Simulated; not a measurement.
# Ga4Y2, r2SCAN with spin-orbit coupling: a self-consistent calculation at fixed positions

Program: an electronic-structure code (development build), plane waves with its own PAW datasets. The cell is strained, with displaced atoms. It was generated, and needn't be a real material.

## Input

Lengths are in Å, energies in eV and positions fractional. Keys for the starting density, mixing and convergence are left out.

```yaml
crystal:
  lattice:
    - [2.10314, 3.635016, 0.001284]
    - [-2.120399, 3.646428, 4.132754]
    - [2.081895, -3.621303, 4.090756]
  atoms:
    - { symbol: Ga, position: [0.381052, 0.382769, 0.080421] }
    - { symbol: Ga, position: [0.38163, 0.914989, 0.58751] }
    - { symbol: Ga, position: [0.668958, 0.043271, 0.430986] }
    - { symbol: Ga, position: [0.634503, 0.618664, 0.922907] }
    - { symbol: "Y", position: [0.01867, 0.020688, 0.00239] }
    - { symbol: "Y", position: [0.965833, 0.497542, 0.482895] }
kpoints:
  mp_grid: { grid: [5, 4, 4], shift: [0.0, 0.0, 0.5] }
magnetization:
  noncollinear: true
  spin_orbit: true
scf:
  occupations: { method: fermi_dirac }
hamiltonian:
  pseudopotentials: { kind: paw_fr }
  xc: r2scan
basis:
  ecutwfc: 500
```

## Result

- Free energy: -22864.7837 eV per cell, -3810.7973 eV per atom (its zero depends on the PAW datasets)
- Energy extrapolated to zero smearing: -22864.7498 eV per cell
- Valence electrons: 74
- k-points at the start of the run: 40
- Spin: spinor wavefunctions, with every site's spin moment under 0.01 μB

Electrons near each atom are the smooth valence density's integral over a sphere (radii in Å: Ga 1.40, Y 1.40). The spheres may overlap, only waves up to 11 Å⁻¹ are summed, and the values aren't ionic charges.

| Atom | Electrons |
|---|---|
| Ga 1 | 12.27 |
| Ga 2 | 12.58 |
| Ga 3 | 12.51 |
| Ga 4 | 12.27 |
| Y 5 | 8.85 |
| Y 6 | 8.79 |

Long-wave Fourier components of the smooth valence density, as the integral over the cell of the density times exp(-iG·r), in electrons:

| h k l | d, Å | Re | Im |
|---|---|---|---|
| 0 1 0 | 5.480 | 3.94 | 1.61 |
| 0 0 1 | 5.419 | 0.07 | -0.07 |
| 0 1 1 | 4.112 | -27.3 | -1.39 |
| 1 1 0 | 3.741 | -4.70 | -2.97 |
| 1 0 -1 | 3.739 | -2.06 | -1.52 |
| 1 0 0 | 3.640 | -13.9 | 3.28 |
| 0 1 -1 | 3.638 | -6.43 | -3.76 |
| 1 1 -1 | 3.634 | -1.05 | -0.44 |
| 0 2 0 | 2.740 | 22.2 | 2.05 |
| 1 -1 -1 | 2.732 | 33.1 | -2.13 |
| 1 2 0 | 2.731 | 22.3 | -0.98 |
| 1 1 1 | 2.719 | 29.2 | -1.25 |
| 1 0 -2 | 2.715 | 18.1 | -0.74 |
| 0 0 2 | 2.710 | 27.9 | -0.48 |

This state isn't known to be the ground state.
